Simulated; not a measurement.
# Cu, r2SCAN: a self-consistent calculation at fixed positions

Program: an electronic-structure code (development build), plane waves with its own PAW datasets. The system is an isolated atom, molecule or cluster in a periodic box.

## Input

Lengths are in Å, energies in eV and positions fractional. Keys for the starting density, mixing and convergence are left out.

```yaml
crystal:
  lattice:
    - [8.5791, 0.0, 0.0]
    - [0.0, 8.5791, 0.0]
    - [0.0, 0.0, 8.5791]
  atoms:
    - { symbol: Cu, position: [0.5, 0.5, 0.5], spin: 2.22 }
kpoints:
  mp_grid: { grid: [1, 1, 1], shift: [0.0, 0.0, 0.0] }
magnetization:
  spin_polarized: true
scf:
  occupations: { method: fermi_dirac }
  lower_state_search: "off"
hamiltonian:
  pseudopotentials: { kind: paw }
  xc: r2scan
basis:
  ecutwfc: 500
```

## Result

- Free energy: -6627.3543 eV per cell, -6627.3543 eV per atom (its zero depends on the PAW datasets)
- Valence electrons: 19
- Spin: collinear
- Total spin moment of the cell: about 1.0 μB

Electrons near each atom are the smooth valence density's integral over a sphere (radii in Å: Cu 1.40). The spheres may overlap, only waves up to 11 Å⁻¹ are summed, and the values aren't ionic charges. The spin moments are the program's own, from other spheres that don't overlap.

| Atom | Electrons | Spin moment, μB |
|---|---|---|
| Cu 1 | 17.92 | 0.99 |

Long-wave Fourier components of the smooth valence density, as its integral over the cell times exp(-iG·r), in electrons:

| h k l | d, Å | Re | Im |
|---|---|---|---|
| 0 0 1 | 8.579 | -18.3 | 0.00 |
| 0 1 0 | 8.579 | -18.3 | 0.00 |
| 1 0 0 | 8.579 | -18.3 | 0.00 |
| 0 1 1 | 6.066 | 17.6 | 0.00 |
| 0 1 -1 | 6.066 | 17.6 | 0.00 |
| 1 0 1 | 6.066 | 17.6 | 0.00 |
| 1 0 -1 | 6.066 | 17.6 | 0.00 |
| 1 1 0 | 6.066 | 17.6 | 0.00 |
| 1 -1 0 | 6.066 | 17.6 | 0.00 |
| 1 1 1 | 4.953 | -17.0 | 0.00 |
| 1 1 -1 | 4.953 | -17.0 | 0.00 |
| 1 -1 1 | 4.953 | -17.0 | 0.00 |
| 1 -1 -1 | 4.953 | -17.0 | 0.00 |
| 0 0 2 | 4.290 | 16.5 | 0.00 |

This state isn't known to be the ground state.
